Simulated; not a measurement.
# Lu2Pt2Si4, a composed functional: a self-consistent calculation at fixed positions

Program: an electronic-structure code (development build), plane waves with its own PAW datasets. The cell is a known structure type with other elements put in, at an estimated volume, with no exact symmetry. It was generated, and needn't be a real material.

## Input

Lengths are in Å, energies in eV and positions fractional. Keys for the starting density, mixing and convergence are left out.

```yaml
crystal:
  lattice:
    - [4.11203247, -0.05850278, 0.04155945]
    - [2.17006164, -8.08744176, 0.11166909]
    - [-0.04107478, 0.04608037, -4.09762078]
  atoms:
    - { symbol: Lu, position: [0.112963, 0.789061, 0.752314] }
    - { symbol: Lu, position: [0.889138, 0.219505, 0.253974] }
    - { symbol: Pt, position: [0.263538, 0.374625, 0.723223] }
    - { symbol: Pt, position: [0.669405, 0.625569, 0.228673] }
    - { symbol: Si, position: [0.724243, 0.512965, 0.758533] }
    - { symbol: Si, position: [0.302575, 0.482657, 0.274006] }
    - { symbol: Si, position: [0.466846, 0.105558, 0.730432] }
    - { symbol: Si, position: [0.561039, 0.924901, 0.245394] }
kpoints:
  mp_grid: { grid: [5, 3, 5], shift: [0.5, 0.0, 0.0] }
magnetization:
  spin_polarized: false
scf:
  occupations: { method: fermi_dirac, width: 0.1495 }
  lower_state_search: "off"
hamiltonian:
  pseudopotentials: { kind: paw }
  xc: { exchange: rpbe, correlation: pbe }
basis:
  ecutwfc: 420
```

## Result

- Free energy: -57122.3811 eV per cell, -7140.2976 eV per atom (its zero depends on the PAW datasets)
- Energy extrapolated to zero smearing: -57122.2874 eV per cell
- Valence electrons: 102
- k-points at the start of the run: 38
- Spin: not polarised

Electrons near each atom are the smooth valence density's integral over a sphere (radii in Å: Lu 1.40, Pt 1.40, Si 1.40). The spheres may overlap, only waves up to 11 Å⁻¹ are summed, and the values aren't ionic charges.

| Atom | Electrons |
|---|---|
| Lu 1 | 22.82 |
| Lu 2 | 22.91 |
| Pt 3 | 17.88 |
| Pt 4 | 17.74 |
| Si 5 | 4.65 |
| Si 6 | 4.65 |
| Si 7 | 3.77 |
| Si 8 | 3.47 |

Long-wave Fourier components of the smooth valence density, as its integral over the cell times exp(-iG·r), in electrons:

| h k l | d, Å | Re | Im |
|---|---|---|---|
| 0 1 0 | 8.054 | -14.4 | -0.90 |
| 0 0 1 | 4.096 | -1.07 | -0.10 |
| 0 2 0 | 4.027 | -30.4 | 1.70 |
| 1 1 0 | 4.010 | 16.0 | -3.08 |
| 1 0 0 | 3.956 | 17.8 | -1.40 |
| 0 1 -1 | 3.684 | 18.2 | 2.87 |
| 0 1 1 | 3.619 | -17.5 | 4.48 |
| 1 2 0 | 3.309 | 5.12 | 6.21 |
| 1 -1 0 | 3.220 | 2.54 | 3.90 |
| 0 2 -1 | 2.904 | 32.9 | -3.29 |
| 1 1 -1 | 2.901 | 37.4 | 0.64 |
| 1 0 -1 | 2.865 | -40.0 | -1.32 |
| 0 2 1 | 2.841 | -32.3 | -2.33 |
| 1 1 1 | 2.831 | -35.4 | -5.65 |

This state isn't known to be the ground state.
